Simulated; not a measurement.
# Se4Ge4Nd4, r2SCAN: a self-consistent calculation at fixed positions

Program: an electronic-structure code (development build), plane waves with its own PAW datasets. The cell is a known structure type with other elements put in, then strained and with its atoms displaced. It was generated, and needn't be a real material.

## Input

Lengths are in Å, energies in eV and positions fractional. Keys for the starting density, mixing and convergence are left out.

```yaml
crystal:
  lattice:
    - [3.889019, 0.056232, -0.030491]
    - [0.056239, 4.098274, -0.031408]
    - [-0.133312, -0.137303, 17.100867]
  atoms:
    - { symbol: Se, position: [0.233239, 0.752633, 0.186967] }
    - { symbol: Se, position: [0.25172, 0.750648, 0.683857] }
    - { symbol: Se, position: [0.74966, 0.26331, 0.815135] }
    - { symbol: Se, position: [0.768174, 0.256293, 0.314408] }
    - { symbol: Ge, position: [0.238081, 0.269908, 0.001743] }
    - { symbol: Ge, position: [0.267337, 0.224245, 0.497886] }
    - { symbol: Ge, position: [0.768902, 0.730282, 0.000858] }
    - { symbol: Ge, position: [0.731798, 0.763162, 0.500418] }
    - { symbol: Nd, position: [0.248266, 0.746432, 0.358543] }
    - { symbol: Nd, position: [0.238601, 0.759116, 0.85773] }
    - { symbol: Nd, position: [0.760827, 0.251023, 0.63984] }
    - { symbol: Nd, position: [0.7483, 0.236841, 0.137497] }
kpoints:
  mp_grid: { grid: [5, 5, 1], shift: [0.0, 0.0, 0.5] }
magnetization:
  spin_polarized: false
scf:
  occupations: { method: fermi_dirac }
  lower_state_search: standard
hamiltonian:
  pseudopotentials: { kind: paw }
  xc: r2scan
basis:
  ecutwfc: 500
```

## Result

- Free energy: -68509.7908 eV per cell, -5709.1492 eV per atom (its zero depends on the PAW datasets)
- Energy extrapolated to zero smearing: -68509.1648 eV per cell
- Valence electrons: 176
- k-points at the start of the run: 13
- Spin: not polarised

Electrons near each atom are the smooth valence density's integral over a sphere (radii in Å: Se 1.40, Ge 1.40, Nd 1.40). The spheres may overlap, only waves up to 11 Å⁻¹ are summed, and the values aren't ionic charges.

| Atom | Electrons |
|---|---|
| Se 1 | 15.20 |
| Se 2 | 15.22 |
| Se 3 | 15.22 |
| Se 4 | 15.20 |
| Ge 5 | 12.90 |
| Ge 6 | 12.89 |
| Ge 7 | 12.87 |
| Ge 8 | 12.87 |
| Nd 9 | 11.55 |
| Nd 10 | 11.54 |
| Nd 11 | 11.55 |
| Nd 12 | 11.56 |

Long-wave Fourier components of the smooth valence density, as its integral over the cell times exp(-iG·r), in electrons:

| h k l | d, Å | Re | Im |
|---|---|---|---|
| 0 0 1 | 17.098 | -0.12 | -0.35 |
| 0 0 2 | 8.549 | 1.79 | -0.29 |
| 0 0 3 | 5.699 | 0.39 | -0.61 |
| 0 0 4 | 4.274 | 8.48 | -1.66 |
| 0 1 0 | 4.097 | -0.38 | 0.17 |
| 0 1 -1 | 3.998 | -4.61 | 0.21 |
| 0 1 1 | 3.970 | -4.81 | -1.21 |
| 1 0 0 | 3.888 | 3.49 | -0.06 |
| 1 0 -1 | 3.803 | 4.82 | 2.22 |
| 1 0 1 | 3.778 | 4.04 | -1.31 |
| 0 1 -2 | 3.717 | -3.24 | 0.91 |
| 0 1 2 | 3.672 | 4.72 | -2.18 |
| 1 0 -2 | 3.559 | 1.63 | 0.31 |
| 1 0 2 | 3.519 | -6.35 | 0.92 |

This state isn't known to be the ground state.
